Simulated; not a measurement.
# NiRu11Pb8As4, revPBE: a self-consistent calculation at fixed positions

Program: an electronic-structure code (development build), plane waves with its own PAW datasets. The cell is a crystal's, with a point defect. It was generated, and needn't be a real material.

## Input

Lengths are in Å, energies in eV and positions fractional. Keys for the starting density, mixing and convergence are left out.

```yaml
crystal:
  lattice:
    - [5.995001, 3.457932, -0.002796]
    - [5.950091, -3.38032, -0.029266]
    - [0.031411, -0.044814, -11.607698]
  atoms:
    - { symbol: Ni, position: [0.942578, 0.037734, 0.493756] }
    - { symbol: Ru, position: [0.91456, 0.05844, 0.994682] }
    - { symbol: Ru, position: [0.039263, 0.94661, 0.242953] }
    - { symbol: Ru, position: [0.033401, 0.951482, 0.738466] }
    - { symbol: Pb, position: [0.656866, 0.982702, 0.341631] }
    - { symbol: Pb, position: [0.655463, 0.977928, 0.846877] }
    - { symbol: Pb, position: [0.353915, 0.021288, 0.092183] }
    - { symbol: Pb, position: [0.361273, 0.994672, 0.586306] }
    - { symbol: Pb, position: [0.002908, 0.35976, 0.340572] }
    - { symbol: Pb, position: [0.010255, 0.340336, 0.840452] }
    - { symbol: Pb, position: [0.981887, 0.659704, 0.100481] }
    - { symbol: Pb, position: [0.989067, 0.651901, 0.602838] }
    - { symbol: As, position: [0.315475, 0.697431, 0.389835] }
    - { symbol: As, position: [0.303207, 0.687326, 0.885996] }
    - { symbol: As, position: [0.715666, 0.274289, 0.1561] }
    - { symbol: As, position: [0.729316, 0.296112, 0.639801] }
    - { symbol: Ru, position: [0.435133, 0.330102, 0.999433] }
    - { symbol: Ru, position: [0.418819, 0.335695, 0.483241] }
    - { symbol: Ru, position: [0.582129, 0.683844, 0.256209] }
    - { symbol: Ru, position: [0.596063, 0.651724, 0.757383] }
    - { symbol: Ru, position: [0.677973, 0.572702, 0.006303] }
    - { symbol: Ru, position: [0.67915, 0.592218, 0.5025] }
    - { symbol: Ru, position: [0.334458, 0.423663, 0.245037] }
    - { symbol: Ru, position: [0.337171, 0.421369, 0.749904] }
kpoints:
  mp_grid: { grid: [3, 3, 2], shift: [0.0, 0.0, 0.0] }
magnetization:
  spin_polarized: false
scf:
  occupations: { method: fermi_dirac }
  lower_state_search: "off"
hamiltonian:
  pseudopotentials: { kind: paw }
  xc: revpbe
basis:
  ecutwfc: 420
```

## Result

- Free energy: -185338.9553 eV per cell, -7722.4565 eV per atom (its zero depends on the PAW datasets)
- Energy extrapolated to zero smearing: -185338.5339 eV per cell
- Valence electrons: 366
- k-points at the start of the run: 10
- Spin: not polarised

Electrons near each atom are the smooth valence density's integral over a sphere (radii in Å: Ni 1.38, Ru 1.40, Pb 1.40, As 1.40). The spheres may overlap, only waves up to 11 Å⁻¹ are summed, and the values aren't ionic charges.

| Atom | Electrons |
|---|---|
| Ni 1 | 17.45 |
| Ru 2 | 15.09 |
| Ru 3 | 15.15 |
| Ru 4 | 15.12 |
| Pb 5 | 12.21 |
| Pb 6 | 12.17 |
| Pb 7 | 12.08 |
| Pb 8 | 12.07 |
| Pb 9 | 12.10 |
| Pb 10 | 12.12 |
| Pb 11 | 12.17 |
| Pb 12 | 12.15 |
| As 13 | 14.47 |
| As 14 | 14.45 |
| As 15 | 14.48 |
| As 16 | 14.32 |
| Ru 17 | 15.15 |
| Ru 18 | 15.06 |
| Ru 19 | 15.22 |
| Ru 20 | 15.20 |
| Ru 21 | 15.05 |
| Ru 22 | 15.21 |
| Ru 23 | 15.16 |
| Ru 24 | 15.13 |

Long-wave Fourier components of the smooth valence density, as its integral over the cell times exp(-iG·r), in electrons:

| h k l | d, Å | Re | Im |
|---|---|---|---|
| 0 0 1 | 11.607 | -3.17 | -3.25 |
| 1 1 0 | 5.972 | 51.3 | 5.53 |
| 1 0 0 | 5.968 | -15.7 | 14.2 |
| 0 1 0 | 5.901 | -16.4 | 1.77 |
| 0 0 2 | 5.804 | -2.35 | 2.28 |
| 1 1 1 | 5.322 | 0.62 | 6.13 |
| 1 0 -1 | 5.316 | -4.04 | -2.29 |
| 1 0 1 | 5.299 | -4.86 | 4.46 |
| 1 1 -1 | 5.299 | -5.52 | 2.67 |
| 0 1 1 | 5.280 | -3.69 | -7.16 |
| 0 1 -1 | 5.240 | -2.21 | -0.92 |
| 1 1 2 | 4.173 | 0.10 | 1.01 |
| 1 0 -2 | 4.169 | -18.8 | 23.1 |
| 0 1 2 | 4.157 | -8.54 | -18.0 |

This state isn't known to be the ground state.
